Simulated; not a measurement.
# Ga4ErV2, a composed functional: a self-consistent calculation at fixed positions

Program: an electronic-structure code (development build), plane waves with its own PAW datasets. The cell is strained, with displaced atoms. It was generated, and needn't be a real material.

## Input

Lengths are in Å, energies in eV and positions fractional. Keys for the starting density, mixing and convergence are left out.

```yaml
crystal:
  lattice:
    - [0.032673, 0.037778, 5.44798]
    - [3.322068, -3.315541, 2.72078]
    - [3.352508, 3.378653, -2.679698]
  atoms:
    - { symbol: Ga, position: [0.315967, 0.998029, 0.574723] }
    - { symbol: Ga, position: [0.310661, 0.433326, 0.965986] }
    - { symbol: Ga, position: [0.695636, 0.992893, 0.403797] }
    - { symbol: Ga, position: [0.709908, 0.645703, 0.028814] }
    - { symbol: Er, position: [0.996386, 0.984331, 0.0287] }
    - { symbol: V, position: [0.809485, 0.553351, 0.59518] }
    - { symbol: V, position: [0.230119, 0.497179, 0.520132] }
kpoints:
  mp_grid: { grid: [4, 4, 4], shift: [0.0, 0.5, 0.0] }
magnetization:
  spin_polarized: false
scf:
  occupations: { method: fermi_dirac }
  lower_state_search: "off"
hamiltonian:
  pseudopotentials: { kind: paw }
  xc: { exchange: { b88: 0.44, rpw86: 0.56 }, correlation: vwn5 }
basis:
  ecutwfc: 420
```

## Result

- Free energy: -33476.9875 eV per cell, -4782.4268 eV per atom (its zero depends on the PAW datasets)
- Energy extrapolated to zero smearing: -33476.6635 eV per cell
- Valence electrons: 100
- k-points at the start of the run: 32
- Spin: not polarised

Electrons near each atom are the smooth valence density's integral over a sphere (radii in Å: Ga 1.40, Er 1.40, V 1.40). The spheres may overlap, only waves up to 11 Å⁻¹ are summed, and the values aren't ionic charges.

| Atom | Electrons |
|---|---|
| Ga 1 | 12.32 |
| Ga 2 | 12.38 |
| Ga 3 | 12.30 |
| Ga 4 | 12.27 |
| Er 5 | 20.20 |
| V 6 | 12.38 |
| V 7 | 12.29 |

Long-wave Fourier components of the smooth valence density, as its integral over the cell times exp(-iG·r), in electrons:

| h k l | d, Å | Re | Im |
|---|---|---|---|
| 0 0 1 | 4.784 | 1.05 | 3.25 |
| 0 1 0 | 4.695 | 2.46 | 10.0 |
| 1 0 0 | 4.263 | 8.11 | 0.51 |
| 1 1 0 | 4.245 | -6.02 | 6.86 |
| 1 1 -1 | 4.206 | 14.5 | 6.82 |
| 1 0 -1 | 4.195 | 3.00 | 4.65 |
| 0 1 -1 | 3.365 | -0.72 | 13.2 |
| 0 1 1 | 3.337 | 1.19 | -8.28 |
| 2 1 -1 | 2.724 | 31.6 | -3.46 |
| 1 0 1 | 2.667 | 18.3 | 1.87 |
| 1 1 1 | 2.655 | 25.9 | -3.07 |
| 1 1 -2 | 2.627 | 23.5 | 4.61 |
| 1 -1 0 | 2.624 | 19.9 | 1.90 |
| 1 0 -2 | 2.617 | 9.30 | 2.31 |

This state isn't known to be the ground state.
